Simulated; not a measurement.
# I4O4F4, PBE: a self-consistent calculation at fixed positions

Program: an electronic-structure code (development build), plane waves with its own PAW datasets. The cell is a known structure type with other elements put in, then strained and with its atoms displaced. It was generated, and needn't be a real material.

## Input

Lengths are in Å, energies in eV and positions fractional. Keys for the starting density, mixing and convergence are left out.

```yaml
crystal:
  lattice:
    - [3.696115, 3.759681, -0.046344]
    - [3.593703, -3.662124, -0.016138]
    - [0.066284, 0.030525, -7.725545]
  atoms:
    - { symbol: I, position: [0.545174, 0.461217, 0.747932] }
    - { symbol: I, position: [0.461191, 0.528676, 0.243323] }
    - { symbol: I, position: [0.995337, 0.00085, 0.997521] }
    - { symbol: I, position: [0.995704, 0.987645, 0.490566] }
    - { symbol: O, position: [0.679046, 0.307257, 0.941892] }
    - { symbol: O, position: [0.30841, 0.697346, 0.442125] }
    - { symbol: O, position: [0.311558, 0.682685, 0.04157] }
    - { symbol: O, position: [0.687677, 0.311363, 0.569401] }
    - { symbol: F, position: [0.246849, 0.166033, 0.740479] }
    - { symbol: F, position: [0.755134, 0.841576, 0.265252] }
    - { symbol: F, position: [0.170459, 0.223522, 0.243961] }
    - { symbol: F, position: [0.847217, 0.776094, 0.761772] }
kpoints:
  mp_grid: { grid: [4, 4, 3], shift: [0.0, 0.0, 0.5] }
magnetization:
  spin_polarized: false
scf:
  occupations: { method: gaussian, width: 0.1135 }
  lower_state_search: "off"
hamiltonian:
  pseudopotentials: { kind: paw }
  xc: pbe
basis:
  ecutwfc: 420
```

## Result

- Free energy: -35535.8811 eV per cell, -2961.3234 eV per atom (its zero depends on the PAW datasets)
- Energy extrapolated to zero smearing: -35535.8504 eV per cell
- Valence electrons: 120
- k-points at the start of the run: 26
- Spin: not polarised

Electrons near each atom are the smooth valence density's integral over a sphere (radii in Å: I 1.40, O 0.95, F 0.96). The spheres may overlap, only waves up to 11 Å⁻¹ are summed, and the values aren't ionic charges.

| Atom | Electrons |
|---|---|
| I 1 | 15.71 |
| I 2 | 15.22 |
| I 3 | 14.89 |
| I 4 | 14.91 |
| O 5 | 5.66 |
| O 6 | 5.58 |
| O 7 | 5.57 |
| O 8 | 5.76 |
| F 9 | 6.66 |
| F 10 | 6.66 |
| F 11 | 6.66 |
| F 12 | 6.66 |

Long-wave Fourier components of the smooth valence density, as its integral over the cell times exp(-iG·r), in electrons:

| h k l | d, Å | Re | Im |
|---|---|---|---|
| 0 0 1 | 7.724 | 0.52 | 0.29 |
| 1 0 0 | 5.271 | 0.02 | 0.73 |
| 0 1 0 | 5.130 | 1.89 | -0.04 |
| 1 0 1 | 4.390 | -11.7 | -0.65 |
| 1 0 -1 | 4.318 | 10.8 | 0.07 |
| 0 1 1 | 4.287 | 9.25 | -2.00 |
| 0 1 -1 | 4.260 | -11.4 | -0.12 |
| 0 0 2 | 3.862 | -8.05 | 1.66 |
| 1 -1 0 | 3.710 | 50.9 | -1.94 |
| 1 1 0 | 3.643 | 46.2 | 2.95 |
| 1 -1 1 | 3.354 | 24.8 | -0.36 |
| 1 -1 -1 | 3.334 | -23.9 | 2.83 |
| 1 1 1 | 3.317 | 0.67 | 0.38 |
| 1 1 -1 | 3.274 | 1.14 | -0.64 |

This state isn't known to be the ground state.
